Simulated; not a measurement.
# Ni2Th, PBEsol: a self-consistent calculation at fixed positions

Program: an electronic-structure code (development build), plane waves with its own PAW datasets. The cell matches entry 1522563 of the Crystallography Open Database, at 1.038 times its volume per atom.

## Input

Lengths are in Å, energies in eV and positions fractional. Keys for the starting density, mixing and convergence are left out.

```yaml
crystal:
  lattice:
    - [4.00888234, 0.0, 0.0]
    - [-2.00444117, 3.47179334, 0.0]
    - [0.0, 0.0, 3.87727762]
  atoms:
    - { symbol: Ni, position: [0.3333, 0.6667, 0.5] }
    - { symbol: Ni, position: [0.6666, 0.3333, 0.5] }
    - { symbol: Th, position: [0.0, 0.0, 0.0] }
kpoints:
  mp_grid: { grid: [5, 5, 5], shift: [0.0, 0.0, 0.0] }
magnetization:
  spin_polarized: true
scf:
  occupations: { method: fermi_dirac }
hamiltonian:
  pseudopotentials: { kind: paw }
  xc: pbesol
basis:
  ecutwfc: 420
```

## Result

- Free energy: -24667.2526 eV per cell, -8222.4175 eV per atom (its zero depends on the PAW datasets)
- Energy extrapolated to zero smearing: -24667.1844 eV per cell
- Valence electrons: 48
- k-points at the start of the run: 27
- Spin: collinear, with every site's spin moment under 0.01 μB

Electrons near each atom are the smooth valence density's integral over a sphere (radii in Å: Ni 1.38, Th 1.40). The spheres may overlap, only waves up to 11 Å⁻¹ are summed, and the values aren't ionic charges.

| Atom | Electrons |
|---|---|
| Ni 1 | 17.89 |
| Ni 2 | 17.89 |
| Th 3 | 8.53 |

Long-wave Fourier components of the smooth valence density, as its integral over the cell times exp(-iG·r), in electrons:

| h k l | d, Å | Re | Im |
|---|---|---|---|
| 0 0 1 | 3.877 | -24.4 | 0.00 |
| 1 0 0 | 3.472 | -9.55 | 0.00 |
| 1 -1 0 | 3.472 | -9.55 | 0.00 |
| 0 1 0 | 3.472 | -9.54 | 0.00 |
| 1 0 1 | 2.586 | 15.2 | 0.00 |
| 1 0 -1 | 2.586 | 15.2 | 0.00 |
| 1 -1 1 | 2.586 | 15.2 | 0.00 |
| 1 -1 -1 | 2.586 | 15.2 | 0.00 |
| 0 1 1 | 2.586 | 15.2 | 0.00 |
| 0 1 -1 | 2.586 | 15.2 | 0.00 |
| 2 -1 0 | 2.004 | 21.9 | 0.01 |
| 1 1 0 | 2.004 | 21.9 | 0.01 |
| 1 -2 0 | 2.004 | 21.9 | 0.01 |
| 0 0 2 | 1.939 | 21.1 | 0.00 |

This state isn't known to be the ground state.
